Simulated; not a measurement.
# Mg4Si4Ce2, a composed functional: a self-consistent calculation at fixed positions

Program: an electronic-structure code (development build), plane waves with its own PAW datasets. The cell is a slab in vacuum. It was generated, and needn't be a real material.

## Input

Lengths are in Å, energies in eV and positions fractional. Keys for the starting density, mixing and convergence are left out.

```yaml
crystal:
  lattice:
    - [7.269185, 0.0, 0.0]
    - [-0.202055, -4.0586, 0.0]
    - [0.0, 0.0, 23.08757017]
  atoms:
    - { symbol: Mg, position: [0.516703, 0.969467, 0.37466785] }
    - { symbol: Mg, position: [0.902099, 0.040927, 0.51552744] }
    - { symbol: Mg, position: [0.727035, 0.562547, 0.41848184] }
    - { symbol: Mg, position: [0.063116, 0.545843, 0.59494801] }
    - { symbol: Si, position: [0.035745, 0.511537, 0.48580615] }
    - { symbol: Si, position: [0.412898, 0.560554, 0.63183653] }
    - { symbol: Si, position: [0.425583, 0.523762, 0.41420346] }
    - { symbol: Si, position: [0.688906, 0.603903, 0.55807528] }
    - { symbol: Ce, position: [0.073951, 0.954646, 0.36816347], spin: 1.0 }
    - { symbol: Ce, position: [0.373613, 0.061969, 0.52878512], spin: -1.0 }
kpoints:
  mp_grid: { grid: [3, 5, 1], shift: [0.5, 0.0, 0.0] }
magnetization:
  spin_polarized: true
scf:
  occupations: { method: methfessel_paxton, width: 0.0691 }
hamiltonian:
  pseudopotentials: { kind: paw }
  xc: { exchange: { pbe: 0.82, slater: 0.18 }, correlation: lyp }
efield:
  axis: 3
  dipole_correction: true
basis:
  ecutwfc: 420
```

## Result

- Free energy: -23236.2114 eV per cell, -2323.6211 eV per atom (its zero depends on the PAW datasets)
- Energy extrapolated to zero smearing: -23236.2119 eV per cell
- Valence electrons: 80
- k-points at the start of the run: 8
- Spin: collinear
- Total spin moment of the cell: about 0.4 μB

Electrons near each atom are the smooth valence density's integral over a sphere (radii in Å: Mg 1.40, Si 1.40, Ce 1.40). The spheres may overlap, only waves up to 11 Å⁻¹ are summed, and the values aren't ionic charges. The spin moments are the program's own, from other spheres that don't overlap.

| Atom | Electrons | Spin moment, μB |
|---|---|---|
| Mg 1 | 9.38 | 0.00 |
| Mg 2 | 9.39 | 0.00 |
| Mg 3 | 9.30 | 0.00 |
| Mg 4 | 8.99 | -0.01 |
| Si 5 | 3.44 | 0.00 |
| Si 6 | 2.94 | -0.06 |
| Si 7 | 3.55 | 0.00 |
| Si 8 | 3.16 | -0.02 |
| Ce 9 | 9.30 | 1.21 |
| Ce 10 | 9.29 | -0.75 |

Long-wave Fourier components of the smooth valence density, as its integral over the cell times exp(-iG·r), in electrons:

| h k l | d, Å | Re | Im |
|---|---|---|---|
| 0 0 1 | 23.088 | -66.8 | -9.93 |
| 0 0 2 | 11.544 | 35.4 | 12.0 |
| 0 0 3 | 7.696 | -3.29 | -4.47 |
| 1 0 0 | 7.260 | 3.47 | -0.45 |
| 1 0 1 | 6.926 | 0.39 | 2.86 |
| 1 0 -1 | 6.926 | -7.65 | -4.53 |
| 1 0 2 | 6.146 | -3.29 | -3.71 |
| 1 0 -2 | 6.146 | 11.3 | 10.5 |
| 0 0 4 | 5.772 | -14.7 | -7.90 |
| 1 0 3 | 5.281 | 4.67 | 4.15 |
| 1 0 -3 | 5.281 | -13.3 | -13.4 |
| 0 0 5 | 4.617 | 15.2 | 17.6 |
| 1 0 4 | 4.518 | -4.17 | -3.89 |
| 1 0 -4 | 4.518 | 12.5 | 9.85 |

This state isn't known to be the ground state. An open f shell has many self-consistent states, and a run often ends in a higher one.
